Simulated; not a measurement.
# S6RhTe2, a composed functional: a self-consistent calculation at fixed positions

Program: an electronic-structure code (development build), plane waves with its own PAW datasets. The cell is a known structure type with other elements put in, then strained and with its atoms displaced. It was generated, and needn't be a real material.

## Input

Lengths are in Å, energies in eV and positions fractional. Keys for the starting density, mixing and convergence are left out.

```yaml
crystal:
  lattice:
    - [0.03827, 3.409614, 0.000312]
    - [6.088136, -1.635875, 0.064077]
    - [-1.708467, 1.685556, -9.346001]
  atoms:
    - { symbol: S, position: [0.975296, 0.790046, 0.803955] }
    - { symbol: S, position: [0.928935, 0.187284, 0.224563] }
    - { symbol: Rh, position: [0.989909, 0.995894, 0.004558] }
    - { symbol: S, position: [0.857846, 0.726348, 0.150854] }
    - { symbol: S, position: [0.143455, 0.294098, 0.874118] }
    - { symbol: Te, position: [0.300366, 0.899453, 0.307755] }
    - { symbol: Te, position: [0.658174, 0.074366, 0.69392] }
    - { symbol: S, position: [0.389192, 0.220878, 0.540186] }
    - { symbol: S, position: [0.675369, 0.788382, 0.460116] }
kpoints:
  mp_grid: { grid: [6, 3, 2], shift: [0.0, 0.5, 0.5] }
magnetization:
  spin_polarized: false
scf:
  occupations: { method: fermi_dirac }
  lower_state_search: "off"
hamiltonian:
  pseudopotentials: { kind: paw }
  xc: { exchange: { slater: 0.43, rpw86: 0.57 }, correlation: lda }
basis:
  ecutwfc: 420
```

## Result

- Free energy: -25786.6938 eV per cell, -2865.1882 eV per atom (its zero depends on the PAW datasets)
- Energy extrapolated to zero smearing: -25786.6281 eV per cell
- Valence electrons: 85
- k-points at the start of the run: 18
- Spin: not polarised

Electrons near each atom are the smooth valence density's integral over a sphere (radii in Å: S 1.32, Rh 1.40, Te 1.40). The spheres may overlap, only waves up to 11 Å⁻¹ are summed, and the values aren't ionic charges.

| Atom | Electrons |
|---|---|
| S 1 | 5.50 |
| S 2 | 5.44 |
| Rh 3 | 16.68 |
| S 4 | 5.64 |
| S 5 | 5.32 |
| Te 6 | 14.41 |
| Te 7 | 14.16 |
| S 8 | 5.44 |
| S 9 | 5.54 |

Long-wave Fourier components of the smooth valence density, as its integral over the cell times exp(-iG·r), in electrons:

| h k l | d, Å | Re | Im |
|---|---|---|---|
| 0 0 1 | 9.328 | 4.82 | -1.18 |
| 0 1 0 | 5.993 | 40.8 | 2.49 |
| 0 1 -1 | 5.550 | -9.23 | 0.51 |
| 0 0 2 | 4.664 | -6.00 | 0.94 |
| 0 1 1 | 4.652 | 16.7 | -0.29 |
| 0 1 -2 | 4.080 | 5.31 | -0.06 |
| 0 1 2 | 3.379 | -8.68 | -2.55 |
| 1 0 0 | 3.277 | 8.57 | 2.19 |
| 1 -1 1 | 3.240 | 9.25 | 1.20 |
| 1 0 1 | 3.219 | 10.6 | -2.32 |
| 1 -1 0 | 3.183 | 3.12 | -0.59 |
| 0 0 3 | 3.109 | 15.4 | 0.92 |
| 0 2 -1 | 3.027 | -3.06 | -1.94 |
| 0 1 -3 | 3.006 | 18.6 | 1.24 |

This state isn't known to be the ground state.
